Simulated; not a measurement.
# Re, r2SCAN: a self-consistent calculation at fixed positions

Program: an electronic-structure code (development build), plane waves with its own PAW datasets. The system is an isolated atom, molecule or cluster in a periodic box.

## Input

Lengths are in Å, energies in eV and positions fractional. Keys for the starting density, mixing and convergence are left out.

```yaml
crystal:
  lattice:
    - [7.727742, 0.0, 0.0]
    - [0.0, 7.727742, 0.0]
    - [0.0, 0.0, 7.727742]
  atoms:
    - { symbol: Re, position: [0.5, 0.5, 0.5], spin: 5.0 }
kpoints:
  mp_grid: { grid: [1, 1, 1], shift: [0.0, 0.0, 0.0] }
magnetization:
  spin_polarized: true
scf:
  occupations: { method: fermi_dirac, width: 0.0151 }
hamiltonian:
  pseudopotentials: { kind: paw }
  xc: r2scan
basis:
  ecutwfc: 500
```

## Result

- Free energy: -10873.3565 eV per cell, -10873.3565 eV per atom (its zero depends on the PAW datasets)
- Energy extrapolated to zero smearing: -10873.3565 eV per cell
- Valence electrons: 15
- k-points at the start of the run: 1
- Spin: collinear
- Total spin moment of the cell: about 5.0 μB

Electrons near each atom are the smooth valence density's integral over a sphere (radii in Å: Re 1.40). The spheres may overlap, only waves up to 11 Å⁻¹ are summed, and the values aren't ionic charges. The spin moments are the program's own, from other spheres that don't overlap.

| Atom | Electrons | Spin moment, μB |
|---|---|---|
| Re 1 | 12.91 | 5.03 |

Long-wave Fourier components of the smooth valence density, as its integral over the cell times exp(-iG·r), in electrons:

| h k l | d, Å | Re | Im |
|---|---|---|---|
| 0 0 1 | 7.728 | -13.4 | 0.00 |
| 0 1 0 | 7.728 | -13.4 | 0.00 |
| 1 0 0 | 7.728 | -13.4 | 0.00 |
| 0 1 1 | 5.464 | 12.1 | 0.00 |
| 0 1 -1 | 5.464 | 12.1 | 0.00 |
| 1 0 1 | 5.464 | 12.1 | 0.00 |
| 1 0 -1 | 5.464 | 12.1 | 0.00 |
| 1 1 0 | 5.464 | 12.1 | 0.00 |
| 1 -1 0 | 5.464 | 12.1 | 0.00 |
| 1 1 1 | 4.462 | -11.0 | 0.00 |
| 1 1 -1 | 4.462 | -11.0 | 0.00 |
| 1 -1 1 | 4.462 | -11.0 | 0.00 |
| 1 -1 -1 | 4.462 | -11.0 | 0.00 |
| 0 0 2 | 3.864 | 10.1 | 0.00 |

This state isn't known to be the ground state.
